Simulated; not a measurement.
# RuO2, HSE06: a self-consistent calculation at fixed positions

Program: an electronic-structure code (development build), plane waves with its own PAW datasets. The cell is a crystal's, with a point defect. It was generated, and needn't be a real material.

## Input

Lengths are in Å, energies in eV and positions fractional. Keys for the starting density, mixing and convergence are left out.

```yaml
crystal:
  lattice:
    - [0.02483, 2.336255, 2.402573]
    - [2.39221, -0.002679, 2.430082]
    - [2.370821, 2.342375, 0.01871]
  atoms:
    - { symbol: Ru, position: [0.986975, 0.094317, 0.972548], spin: 2.0 }
    - { symbol: O, position: [0.25695, 0.286986, 0.160535] }
    - { symbol: O, position: [0.735321, 0.749909, 0.759221] }
kpoints:
  mp_grid: { grid: [4, 4, 4], shift: [0, 0, 0] }
magnetization:
  spin_polarized: true
scf:
  occupations: { method: fermi_dirac }
hamiltonian:
  pseudopotentials: { kind: paw }
  xc: hse06
basis:
  ecutwfc: 420
```

## Result

The hybrid ran on the mesh above. Its free energy and density were then corrected to a 7×6×7 mesh, by adding the change that a PBE run showed between the two meshes.

- Free energy: -7010.8995 eV per cell, -2336.9665 eV per atom (its zero depends on the PAW datasets)
- Valence electrons: 28
- k-points at the start of the run: 36
- Spin: collinear, with every site's spin moment under 0.01 μB

Electrons near each atom are the smooth valence density's integral over a sphere (radii in Å: Ru 1.40, O 0.95). The spheres may overlap, only waves up to 11 Å⁻¹ are summed, and the values aren't ionic charges.

| Atom | Electrons |
|---|---|
| Ru 1 | 16.09 |
| O 2 | 5.88 |
| O 3 | 5.87 |

Long-wave Fourier components of the smooth valence density, as its integral over the cell times exp(-iG·r), in electrons:

| h k l | d, Å | Re | Im |
|---|---|---|---|
| 0 1 0 | 2.758 | 6.32 | -4.74 |
| 1 1 1 | 2.754 | 7.22 | -3.02 |
| 0 0 1 | 2.726 | 11.0 | 2.12 |
| 1 0 0 | 2.716 | 8.06 | 0.69 |
| 1 1 0 | 2.407 | -0.76 | -3.04 |
| 0 1 1 | 2.369 | -0.43 | -4.02 |
| 1 0 1 | 2.341 | 0.26 | -0.09 |
| 1 2 1 | 1.705 | 7.26 | -3.21 |
| 0 1 -1 | 1.681 | 6.85 | -4.33 |
| 2 1 1 | 1.675 | 8.44 | -0.20 |
| 1 0 -1 | 1.672 | 8.14 | -1.32 |
| 1 1 2 | 1.666 | 7.69 | 0.99 |
| 1 -1 0 | 1.664 | 7.61 | 3.14 |
| 1 2 0 | 1.454 | 2.30 | -2.83 |

This state isn't known to be the ground state.
